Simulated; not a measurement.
# YF2, PBE: a self-consistent calculation at fixed positions

Program: an electronic-structure code (development build), plane waves with its own PAW datasets. The system is an isolated atom, molecule or cluster in a periodic box.

## Input

Lengths are in Å, energies in eV and positions fractional. Keys for the starting density, mixing and convergence are left out.

```yaml
crystal:
  lattice:
    - [9.606318, 0.0, 0.0]
    - [0.0, 11.836599, 0.0]
    - [0.0, 0.0, 8.76163]
  atoms:
    - { symbol: "Y", position: [0.435658072, 0.505538474, 0.549198594], spin: 1.0 }
    - { symbol: F, position: [0.553202314, 0.666806055, 0.450801406], spin: 0.0 }
    - { symbol: F, position: [0.564341928, 0.333193945, 0.506505813], spin: 0.0 }
kpoints:
  mp_grid: { grid: [1, 1, 1], shift: [0.0, 0.0, 0.0] }
magnetization:
  spin_polarized: true
scf:
  occupations: { method: gaussian, width: 0.0115 }
hamiltonian:
  pseudopotentials: { kind: paw }
  xc: pbe
basis:
  ecutwfc: 420
```

## Result

- Free energy: -5465.1046 eV per cell, -1821.7015 eV per atom (its zero depends on the PAW datasets)
- Energy extrapolated to zero smearing: -5465.1046 eV per cell
- Valence electrons: 25
- k-points at the start of the run: 1
- Spin: collinear
- Total spin moment of the cell: about 1.0 μB

Electrons near each atom are the smooth valence density's integral over a sphere (radii in Å: Y 1.40, F 0.96). The spheres may overlap, only waves up to 11 Å⁻¹ are summed, and the values aren't ionic charges. The spin moments are the program's own, from other spheres that don't overlap.

| Atom | Electrons | Spin moment, μB |
|---|---|---|
| Y 1 | 8.55 | 0.16 |
| F 2 | 6.59 | -0.01 |
| F 3 | 6.58 | -0.01 |

Long-wave Fourier components of the smooth valence density, as its integral over the cell times exp(-iG·r), in electrons:

| h k l | d, Å | Re | Im |
|---|---|---|---|
| 0 1 0 | 11.837 | -16.8 | 0.33 |
| 1 0 0 | 9.606 | -22.0 | 1.60 |
| 0 0 1 | 8.762 | -22.7 | 0.84 |
| 1 1 0 | 7.459 | 15.2 | 0.47 |
| 1 -1 0 | 7.459 | 14.2 | 1.34 |
| 0 1 1 | 7.042 | 17.1 | -1.67 |
| 0 1 -1 | 7.042 | 13.1 | 1.69 |
| 1 0 1 | 6.473 | 21.6 | -2.41 |
| 1 0 -1 | 6.473 | 18.5 | -1.14 |
| 0 2 0 | 5.918 | 1.29 | -0.57 |
| 1 1 1 | 5.680 | -16.9 | 1.66 |
| 1 1 -1 | 5.680 | -10.8 | -2.61 |
| 1 -1 1 | 5.680 | -12.0 | -0.04 |
| 1 -1 -1 | 5.680 | -13.3 | -1.42 |

This state isn't known to be the ground state.
